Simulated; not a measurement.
# NClSr2, r2SCAN: a self-consistent calculation at fixed positions

Program: an electronic-structure code (development build), plane waves with its own PAW datasets. The cell is disordered. It was generated, and needn't be a real material.

## Input

Lengths are in Å, energies in eV and positions fractional. Keys for the starting density, mixing and convergence are left out.

```yaml
crystal:
  lattice:
    - [3.962014, -0.142424, 0.573344]
    - [0.627464, 5.265695, -0.22303]
    - [0.195703, 0.458019, 4.546504]
  atoms:
    - { symbol: "N", position: [0.023908, 0.094969, 0.997089] }
    - { symbol: Cl, position: [0.287201, 0.440287, 0.93837] }
    - { symbol: Sr, position: [0.487558, 0.850928, 0.25995] }
    - { symbol: Sr, position: [0.888947, 0.321529, 0.50755] }
kpoints:
  mp_grid: { grid: [5, 4, 4], shift: [0.0, 0.0, 0.5] }
magnetization:
  spin_polarized: false
scf:
  occupations: { method: cold, width: 0.0729 }
  lower_state_search: "off"
hamiltonian:
  pseudopotentials: { kind: paw }
  xc: r2scan
basis:
  ecutwfc: 500
```

## Result

- Free energy: -8579.8852 eV per cell, -2144.9713 eV per atom (its zero depends on the PAW datasets)
- Energy extrapolated to zero smearing: -8579.8864 eV per cell
- Valence electrons: 32
- k-points at the start of the run: 40
- Spin: not polarised

Electrons near each atom are the smooth valence density's integral over a sphere (radii in Å: N 1.02, Cl 1.28, Sr 1.40). The spheres may overlap, only waves up to 11 Å⁻¹ are summed, and the values aren't ionic charges.

| Atom | Electrons |
|---|---|
| N 1 | 4.62 |
| Cl 2 | 6.33 |
| Sr 3 | 8.09 |
| Sr 4 | 8.14 |

Long-wave Fourier components of the smooth valence density, as its integral over the cell times exp(-iG·r), in electrons:

| h k l | d, Å | Re | Im |
|---|---|---|---|
| 0 1 0 | 5.286 | -0.10 | -5.29 |
| 0 0 1 | 4.492 | 2.37 | -4.18 |
| 1 0 0 | 3.931 | 1.81 | -1.74 |
| 0 1 1 | 3.511 | 7.00 | -3.85 |
| 0 1 -1 | 3.342 | -3.20 | 5.53 |
| 1 0 1 | 3.258 | 0.06 | -2.44 |
| 1 1 0 | 3.258 | 1.03 | -7.89 |
| 1 -1 0 | 3.060 | -2.22 | 10.1 |
| 1 1 1 | 2.893 | -3.54 | 7.63 |
| 1 0 -1 | 2.729 | -1.20 | -9.78 |
| 1 -1 1 | 2.668 | 10.2 | 4.78 |
| 0 2 0 | 2.643 | -0.33 | 5.96 |
| 1 1 -1 | 2.440 | 4.75 | 2.22 |
| 1 -1 -1 | 2.410 | 5.01 | -1.33 |

This state isn't known to be the ground state.
